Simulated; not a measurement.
# V2F6, PBE with spin-orbit coupling: a self-consistent calculation at fixed positions

Program: an electronic-structure code (development build), plane waves with its own PAW datasets. The cell matches entry 1000468 of the Crystallography Open Database, at 1.023 times its volume per atom.

## Input

Lengths are in Å, energies in eV and positions fractional. Keys for the starting density, mixing and convergence are left out.

```yaml
crystal:
  lattice:
    - [5.207493, 0.0, 0.0]
    - [-2.603746, 4.509822, 0.0]
    - [-2.603746, 1.503271, 4.51356]
  atoms:
    - { symbol: V, position: [0.0, 0.0, 0.0], spin: 2, spin_axis: [0.20524, -0.57669, 0.79076] }
    - { symbol: V, position: [0.5, 0.5, 0.5], spin: 2, spin_axis: [0.20524, -0.57669, 0.79076] }
    - { symbol: F, position: [0.6501, 0.75, 0.75] }
    - { symbol: F, position: [0.25, 0.1501, 0.75] }
    - { symbol: F, position: [0.8499, 0.3499, 0.75] }
    - { symbol: F, position: [0.3499, 0.25, 0.25] }
    - { symbol: F, position: [0.75, 0.8499, 0.25] }
    - { symbol: F, position: [0.1501, 0.6501, 0.25] }
kpoints:
  mp_grid: { grid: [4, 4, 4], shift: [0.0, 0.0, 0.0] }
magnetization:
  noncollinear: true
  spin_orbit: true
scf:
  occupations: { method: methfessel_paxton, width: 0.1094 }
hamiltonian:
  pseudopotentials: { kind: paw_fr }
  xc: pbe
basis:
  ecutwfc: 420
```

## Result

- Free energy: -10681.5857 eV per cell, -1335.1982 eV per atom (its zero depends on the PAW datasets)
- Energy extrapolated to zero smearing: -10681.5874 eV per cell
- Valence electrons: 68
- k-points at the start of the run: 36
- Spin: spinor wavefunctions
- Total spin moment of the cell: about (1.3, -3.8, 0.2) μB

Electrons near each atom are the smooth valence density's integral over a sphere (radii in Å: V 1.40, F 0.96). The spheres may overlap, only waves up to 11 Å⁻¹ are summed, and the values aren't ionic charges. The spin moments are the program's own, under a smooth weight round each atom that overlaps its neighbours', so an atom can show some of a neighbour's spin and they needn't add up to the total.

| Atom | Electrons | Spin moment (x, y, z), μB |
|---|---|---|
| V 1 | 12.78 | 0.57, -1.61, 0.09 |
| V 2 | 12.78 | 0.57, -1.61, 0.09 |
| F 3 | 6.74 | 0.07, -0.19, 0.01 |
| F 4 | 6.74 | 0.07, -0.19, 0.01 |
| F 5 | 6.74 | 0.07, -0.19, 0.01 |
| F 6 | 6.74 | 0.07, -0.19, 0.01 |
| F 7 | 6.74 | 0.07, -0.19, 0.01 |
| F 8 | 6.74 | 0.07, -0.19, 0.01 |

Long-wave Fourier components of the smooth valence density, as its integral over the cell times exp(-iG·r), in electrons:

| h k l | d, Å | Re | Im |
|---|---|---|---|
| 1 0 -1 | 3.753 | 26.0 | 0.00 |
| 1 -1 0 | 3.753 | 26.0 | 0.00 |
| 0 1 1 | 3.753 | 26.0 | 0.00 |
| 0 1 -1 | 2.707 | 8.86 | 0.00 |
| 1 0 1 | 2.707 | 8.86 | 0.00 |
| 1 -1 -2 | 2.707 | 8.86 | 0.00 |
| 1 1 0 | 2.604 | 1.66 | 0.00 |
| 1 -2 -1 | 2.604 | 1.66 | 0.00 |
| 2 -1 -1 | 2.604 | 1.66 | 0.00 |
| 0 0 2 | 2.257 | -13.8 | 0.00 |
| 1 1 -1 | 2.255 | -19.0 | 0.00 |
| 1 -2 0 | 2.255 | 19.0 | 0.00 |
| 2 -1 0 | 2.255 | -19.0 | 0.00 |
| 2 -1 -2 | 2.255 | 19.0 | 0.00 |

This state isn't known to be the ground state.
